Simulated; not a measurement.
# Se2Au3H, r2SCAN: a self-consistent calculation at fixed positions

Program: an electronic-structure code (development build), plane waves with its own PAW datasets. The cell is a known structure type with other elements put in, at an estimated volume. It was generated, and needn't be a real material.

## Input

Lengths are in Å, energies in eV and positions fractional. Keys for the starting density, mixing and convergence are left out.

```yaml
crystal:
  lattice:
    - [5.768463, 0.0, 0.0]
    - [-2.884232, 4.995637, 0.0]
    - [0.0, 0.0, 4.732525]
  atoms:
    - { symbol: Se, position: [0.6667, 0.3333, 0.293] }
    - { symbol: Se, position: [0.3333, 0.6667, 0.707] }
    - { symbol: Au, position: [0.5, 0.0, 0.0] }
    - { symbol: Au, position: [0.0, 0.5, 0.0] }
    - { symbol: Au, position: [0.5, 0.5, 0.0] }
    - { symbol: H, position: [0.0, 0.0, 0.5] }
kpoints:
  mp_grid: { grid: [4, 4, 4], shift: [0.0, 0.0, 0.5] }
magnetization:
  spin_polarized: false
scf:
  occupations: { method: fermi_dirac }
  lower_state_search: "off"
hamiltonian:
  pseudopotentials: { kind: paw }
  xc: r2scan
basis:
  ecutwfc: 500
```

## Result

- Free energy: -50455.2776 eV per cell, -8409.2129 eV per atom (its zero depends on the PAW datasets)
- Energy extrapolated to zero smearing: -50455.1911 eV per cell
- Valence electrons: 90
- k-points at the start of the run: 20
- Spin: not polarised

Electrons near each atom are the smooth valence density's integral over a sphere (radii in Å: Se 1.40, Au 1.40, H 0.66). The spheres may overlap, only waves up to 11 Å⁻¹ are summed, and the values aren't ionic charges.

| Atom | Electrons |
|---|---|
| Se 1 | 16.16 |
| Se 2 | 16.16 |
| Au 3 | 18.37 |
| Au 4 | 18.37 |
| Au 5 | 18.37 |
| H 6 | 0.45 |

Long-wave Fourier components of the smooth valence density, as its integral over the cell times exp(-iG·r), in electrons:

| h k l | d, Å | Re | Im |
|---|---|---|---|
| 0 1 0 | 4.996 | -28.5 | 0.00 |
| 1 0 0 | 4.996 | -28.5 | 0.00 |
| 1 -1 0 | 4.996 | -28.5 | 0.00 |
| 0 0 1 | 4.732 | 38.1 | 0.00 |
| 0 1 1 | 3.436 | -30.1 | 0.00 |
| 0 1 -1 | 3.436 | 9.06 | 0.00 |
| 1 0 1 | 3.436 | 9.06 | 0.00 |
| 1 0 -1 | 3.436 | -30.1 | 0.00 |
| 1 -1 1 | 3.436 | -30.1 | 0.00 |
| 1 -1 -1 | 3.436 | 9.05 | 0.00 |
| 1 1 0 | 2.884 | 10.5 | 0.00 |
| 1 -2 0 | 2.884 | 10.5 | 0.00 |
| 2 -1 0 | 2.884 | 10.5 | 0.00 |
| 0 2 0 | 2.498 | 20.1 | 0.00 |

This state isn't known to be the ground state.
